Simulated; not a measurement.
# Co4Tm4Al2, PBE +U: a self-consistent calculation at fixed positions

Program: an electronic-structure code (development build), plane waves with its own PAW datasets. The cell is a known structure type with other elements put in, at an estimated volume. It was generated, and needn't be a real material.

## Input

Lengths are in Å, energies in eV and positions fractional. Keys for the starting density, mixing and convergence are left out.

```yaml
crystal:
  lattice:
    - [4.55727097, 2.66406854, 0.0]
    - [4.55727097, -2.66406854, 0.0]
    - [1.76911451, 0.0, -7.15402764]
  atoms:
    - { symbol: Co, position: [0.28106, 0.99858, 0.99405], spin: 3.0 }
    - { symbol: Co, position: [0.00142, 0.71894, 0.50595], spin: 3.0 }
    - { symbol: Co, position: [0.71894, 0.00142, 0.00595], spin: 3.0 }
    - { symbol: Co, position: [0.99858, 0.28106, 0.49405], spin: 3.0 }
    - { symbol: Tm, position: [0.50019, 0.20831, 0.64571], spin: 2.0 }
    - { symbol: Tm, position: [0.79169, 0.49981, 0.85429], spin: 2.0 }
    - { symbol: Tm, position: [0.49981, 0.79169, 0.35429], spin: 2.0 }
    - { symbol: Tm, position: [0.20831, 0.50019, 0.14571], spin: 2.0 }
    - { symbol: Al, position: [0.1252, 0.8748, 0.75] }
    - { symbol: Al, position: [0.8748, 0.1252, 0.25] }
kpoints:
  mp_grid: { grid: [4, 4, 3], shift: [0.0, 0.0, 0.0] }
magnetization:
  spin_polarized: true
scf:
  occupations: { method: fermi_dirac }
hamiltonian:
  pseudopotentials: { kind: paw }
  xc: pbe
  hubbard:
    projectors: atomic
    sites:
      - { species: Co, l: d, u_eff: 1.36 }
      - { species: Tm, l: f, u_eff: 2.35 }
basis:
  ecutwfc: 420
```

## Result

- Free energy: -73223.3945 eV per cell, -7322.3395 eV per atom (its zero depends on the PAW datasets)
- Energy extrapolated to zero smearing: -73223.1670 eV per cell
- Valence electrons: 166
- k-points at the start of the run: 17
- Spin: collinear
- Total spin moment of the cell: about 6.5 μB

Electrons near each atom are the smooth valence density's integral over a sphere (radii in Å: Co 1.39, Tm 1.40, Al 1.40). The spheres may overlap, only waves up to 11 Å⁻¹ are summed, and the values aren't ionic charges. The spin moments are the program's own, from other spheres that don't overlap.

| Atom | Electrons | Spin moment, μB |
|---|---|---|
| Co 1 | 16.86 | 0.14 |
| Co 2 | 16.86 | 0.14 |
| Co 3 | 16.86 | 0.14 |
| Co 4 | 16.86 | 0.14 |
| Tm 5 | 20.94 | 1.51 |
| Tm 6 | 20.94 | 1.51 |
| Tm 7 | 20.94 | 1.51 |
| Tm 8 | 20.94 | 1.51 |
| Al 9 | 2.44 | -0.01 |
| Al 10 | 2.44 | -0.01 |

Long-wave Fourier components of the smooth valence density, as its integral over the cell times exp(-iG·r), in electrons:

| h k l | d, Å | Re | Im |
|---|---|---|---|
| 0 1 0 | 4.564 | -1.94 | 0.00 |
| 1 0 0 | 4.564 | -1.94 | 0.00 |
| 1 1 0 | 4.424 | -27.4 | 0.00 |
| 0 1 1 | 4.084 | 31.5 | 0.00 |
| 1 0 1 | 4.084 | -31.5 | 0.00 |
| 0 1 -1 | 3.648 | -17.9 | 0.00 |
| 1 0 -1 | 3.648 | 17.9 | 0.00 |
| 0 0 2 | 3.577 | 35.1 | 0.00 |
| 1 1 2 | 3.180 | 58.0 | 0.00 |
| 0 1 2 | 3.002 | -1.92 | 0.00 |
| 1 0 2 | 3.002 | -1.92 | 0.00 |
| 1 -1 0 | 2.664 | -24.7 | 0.00 |
| 0 1 -2 | 2.660 | 49.6 | 0.00 |
| 1 0 -2 | 2.660 | 49.6 | 0.00 |

This state isn't known to be the ground state. An open f shell has many self-consistent states, and a run often ends in a higher one.
